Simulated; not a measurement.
# TeI, PBE: a self-consistent calculation at fixed positions

Program: an electronic-structure code (development build), plane waves with its own PAW datasets. The cell is a known structure type with other elements put in, then strained and with its atoms displaced. It was generated, and needn't be a real material.

## Input

Lengths are in Å, energies in eV and positions fractional. Keys for the starting density, mixing and convergence are left out.

```yaml
crystal:
  lattice:
    - [0.190952, 3.257244, 3.107446]
    - [3.463732, 0.058505, 3.239893]
    - [3.402927, 3.328885, 0.11931]
  atoms:
    - { symbol: Te, position: [0.008684, 0.00952, 0.980672] }
    - { symbol: I, position: [0.52019, 0.497744, 0.483653] }
kpoints:
  mp_grid: { grid: [5, 5, 5], shift: [0.5, 0.5, 0.5] }
magnetization:
  spin_polarized: false
scf:
  occupations: { method: methfessel_paxton, width: 0.0135 }
  lower_state_search: "off"
hamiltonian:
  pseudopotentials: { kind: paw }
  xc: pbe
basis:
  ecutwfc: 420
```

## Result

- Free energy: -14492.1046 eV per cell, -7246.0523 eV per atom (its zero depends on the PAW datasets)
- Energy extrapolated to zero smearing: -14492.1046 eV per cell
- Valence electrons: 33
- k-points at the start of the run: 63
- Spin: not polarised

Electrons near each atom are the smooth valence density's integral over a sphere (radii in Å: Te 1.40, I 1.40). The spheres may overlap, only waves up to 11 Å⁻¹ are summed, and the values aren't ionic charges.

| Atom | Electrons |
|---|---|
| Te 1 | 13.94 |
| I 2 | 14.96 |

Long-wave Fourier components of the smooth valence density, as its integral over the cell times exp(-iG·r), in electrons:

| h k l | d, Å | Re | Im |
|---|---|---|---|
| 1 1 1 | 3.873 | -0.81 | 0.20 |
| 0 1 0 | 3.788 | -0.81 | -0.82 |
| 0 0 1 | 3.686 | -0.80 | 0.12 |
| 1 0 0 | 3.583 | -0.71 | 0.86 |
| 0 1 1 | 3.328 | 20.9 | 1.90 |
| 1 0 1 | 3.262 | 20.7 | 0.41 |
| 1 1 0 | 3.107 | 19.9 | -2.27 |
| 1 1 2 | 2.377 | 15.3 | 1.69 |
| 1 2 1 | 2.365 | 15.3 | -0.36 |
| 1 -1 0 | 2.285 | 14.6 | -1.03 |
| 0 1 -1 | 2.257 | 14.4 | -1.93 |
| 2 1 1 | 2.243 | 14.3 | -1.35 |
| 1 0 -1 | 2.187 | 13.6 | -2.82 |
| 1 2 2 | 2.058 | -0.49 | -0.29 |

This state isn't known to be the ground state.
